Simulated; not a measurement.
# I4Nb4Se4, PBE: a self-consistent calculation at fixed positions

Program: an electronic-structure code (development build), plane waves with its own PAW datasets. The cell is strained, with displaced atoms. It was generated, and needn't be a real material.

## Input

Lengths are in Å, energies in eV and positions fractional. Keys for the starting density, mixing and convergence are left out.

```yaml
crystal:
  lattice:
    - [0.007383, 5.436606, 5.272236]
    - [5.413686, -0.083361, 5.362979]
    - [5.348891, 5.462554, -0.018566]
  atoms:
    - { symbol: I, position: [0.122855, 0.093955, 0.163624] }
    - { symbol: I, position: [0.629204, 0.156558, 0.114377] }
    - { symbol: I, position: [0.138754, 0.143684, 0.597402] }
    - { symbol: I, position: [0.096005, 0.621579, 0.157092] }
    - { symbol: Nb, position: [0.367884, 0.375776, 0.41837] }
    - { symbol: Nb, position: [0.800245, 0.388615, 0.447774] }
    - { symbol: Nb, position: [0.417833, 0.426828, 0.760875] }
    - { symbol: Nb, position: [0.444634, 0.780002, 0.401148] }
    - { symbol: Se, position: [0.63449, 0.628412, 0.603798] }
    - { symbol: Se, position: [0.101055, 0.686256, 0.613686] }
    - { symbol: Se, position: [0.654172, 0.649373, 0.100199] }
    - { symbol: Se, position: [0.621249, 0.082482, 0.641687] }
kpoints:
  mp_grid: { grid: [3, 3, 3], shift: [0.0, 0.0, 0.0] }
magnetization:
  spin_polarized: false
scf:
  occupations: { method: fermi_dirac }
  lower_state_search: "off"
hamiltonian:
  pseudopotentials: { kind: paw }
  xc: pbe
basis:
  ecutwfc: 420
```

## Result

- Free energy: -70140.7628 eV per cell, -5845.0636 eV per atom (its zero depends on the PAW datasets)
- Energy extrapolated to zero smearing: -70140.6583 eV per cell
- Valence electrons: 184
- k-points at the start of the run: 14
- Spin: not polarised

Electrons near each atom are the smooth valence density's integral over a sphere (radii in Å: I 1.40, Nb 1.40, Se 1.40). The spheres may overlap, only waves up to 11 Å⁻¹ are summed, and the values aren't ionic charges.

| Atom | Electrons |
|---|---|
| I 1 | 15.09 |
| I 2 | 15.13 |
| I 3 | 15.29 |
| I 4 | 15.15 |
| Nb 5 | 11.32 |
| Nb 6 | 11.75 |
| Nb 7 | 11.62 |
| Nb 8 | 11.81 |
| Se 9 | 16.10 |
| Se 10 | 15.09 |
| Se 11 | 15.05 |
| Se 12 | 15.04 |

Long-wave Fourier components of the smooth valence density, as its integral over the cell times exp(-iG·r), in electrons:

| h k l | d, Å | Re | Im |
|---|---|---|---|
| 0 1 0 | 6.324 | -16.7 | -2.54 |
| 0 0 1 | 6.223 | -33.0 | -9.62 |
| 1 1 1 | 6.197 | -17.6 | 14.6 |
| 1 0 0 | 6.183 | -18.2 | -1.88 |
| 1 0 1 | 5.490 | 4.88 | -1.24 |
| 0 1 1 | 5.377 | 10.8 | 0.19 |
| 1 1 0 | 5.326 | 4.83 | -1.12 |
| 0 1 -1 | 3.862 | 5.21 | 1.52 |
| 1 -1 0 | 3.862 | 7.74 | -6.36 |
| 1 1 2 | 3.822 | 3.21 | -12.1 |
| 1 2 1 | 3.809 | -0.56 | -30.5 |
| 2 1 1 | 3.785 | -1.21 | -4.95 |
| 1 0 -1 | 3.759 | 6.26 | 14.7 |
| 1 -1 1 | 3.328 | -0.32 | 3.56 |

This state isn't known to be the ground state.
